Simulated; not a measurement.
# I4O8Sr4Bi4, r2SCAN: a self-consistent calculation at fixed positions

Program: an electronic-structure code (development build), plane waves with its own PAW datasets. The cell is strained, with displaced atoms. It was generated, and needn't be a real material.

## Input

Lengths are in Å, energies in eV and positions fractional. Keys for the starting density, mixing and convergence are left out.

```yaml
crystal:
  lattice:
    - [5.617866, 0.074232, 0.10192]
    - [2.623829, -6.848711, -5.795998]
    - [-2.822948, 7.06177, -6.149267]
  atoms:
    - { symbol: I, position: [0.744767, 0.626925, 0.096203] }
    - { symbol: I, position: [0.751605, 0.124513, 0.614684] }
    - { symbol: I, position: [0.241371, 0.874803, 0.396017] }
    - { symbol: I, position: [0.282999, 0.376403, 0.864566] }
    - { symbol: O, position: [0.279298, 0.992288, 0.999437] }
    - { symbol: O, position: [0.248213, 0.491118, 0.510033] }
    - { symbol: O, position: [0.749885, 0.262002, 0.24103] }
    - { symbol: O, position: [0.750959, 0.768654, 0.767852] }
    - { symbol: O, position: [0.701351, 0.993129, 0.983931] }
    - { symbol: O, position: [0.768544, 0.499948, 0.486376] }
    - { symbol: O, position: [0.274054, 0.246154, 0.259057] }
    - { symbol: O, position: [0.254214, 0.751746, 0.77269] }
    - { symbol: Sr, position: [0.349029, 0.462165, 0.283949] }
    - { symbol: Sr, position: [0.355947, 0.992454, 0.790737] }
    - { symbol: Sr, position: [0.585908, 0.032658, 0.224137] }
    - { symbol: Sr, position: [0.601326, 0.538661, 0.724416] }
    - { symbol: Bi, position: [0.066993, 0.289877, 0.446871] }
    - { symbol: Bi, position: [0.090008, 0.784102, 0.93005] }
    - { symbol: Bi, position: [0.943441, 0.182397, 0.040664] }
    - { symbol: Bi, position: [0.913819, 0.695658, 0.521698] }
kpoints:
  mp_grid: { grid: [4, 2, 2], shift: [0.0, 0.0, 0.0] }
magnetization:
  spin_polarized: false
scf:
  occupations: { method: fermi_dirac, width: 0.0909 }
  lower_state_search: "off"
hamiltonian:
  pseudopotentials: { kind: paw }
  xc: r2scan
basis:
  ecutwfc: 500
```

## Result

- Free energy: -98540.2671 eV per cell, -4927.0134 eV per atom (its zero depends on the PAW datasets)
- Energy extrapolated to zero smearing: -98540.2671 eV per cell
- Valence electrons: 216
- k-points at the start of the run: 12
- Spin: not polarised

Electrons near each atom are the smooth valence density's integral over a sphere (radii in Å: I 1.40, O 0.95, Sr 1.40, Bi 1.40). The spheres may overlap, only waves up to 11 Å⁻¹ are summed, and the values aren't ionic charges.

| Atom | Electrons |
|---|---|
| I 1 | 15.15 |
| I 2 | 15.16 |
| I 3 | 15.14 |
| I 4 | 15.16 |
| O 5 | 5.69 |
| O 6 | 5.67 |
| O 7 | 5.61 |
| O 8 | 5.64 |
| O 9 | 5.59 |
| O 10 | 5.68 |
| O 11 | 5.71 |
| O 12 | 5.76 |
| Sr 13 | 8.22 |
| Sr 14 | 8.22 |
| Sr 15 | 8.11 |
| Sr 16 | 8.06 |
| Bi 17 | 12.65 |
| Bi 18 | 12.96 |
| Bi 19 | 12.57 |
| Bi 20 | 12.60 |

Long-wave Fourier components of the smooth valence density, as its integral over the cell times exp(-iG·r), in electrons:

| h k l | d, Å | Re | Im |
|---|---|---|---|
| 0 0 1 | 9.243 | 0.16 | 3.86 |
| 0 1 0 | 8.916 | 1.45 | -0.32 |
| 0 1 -1 | 6.987 | 27.1 | 3.08 |
| 0 1 1 | 5.967 | -3.23 | 4.08 |
| 1 0 0 | 5.258 | 14.7 | -4.34 |
| 1 1 -1 | 5.162 | 12.9 | -6.72 |
| 1 0 -1 | 5.151 | -8.48 | 2.34 |
| 1 1 0 | 5.012 | -2.50 | 1.24 |
| 0 0 2 | 4.622 | 18.9 | 13.1 |
| 0 2 0 | 4.458 | -9.91 | -3.69 |
| 0 1 -2 | 4.394 | 7.17 | 7.35 |
| 0 2 -1 | 4.287 | 0.47 | -5.38 |
| 1 -1 0 | 4.163 | 1.03 | -2.90 |
| 1 0 1 | 4.150 | -5.27 | -1.91 |

This state isn't known to be the ground state.
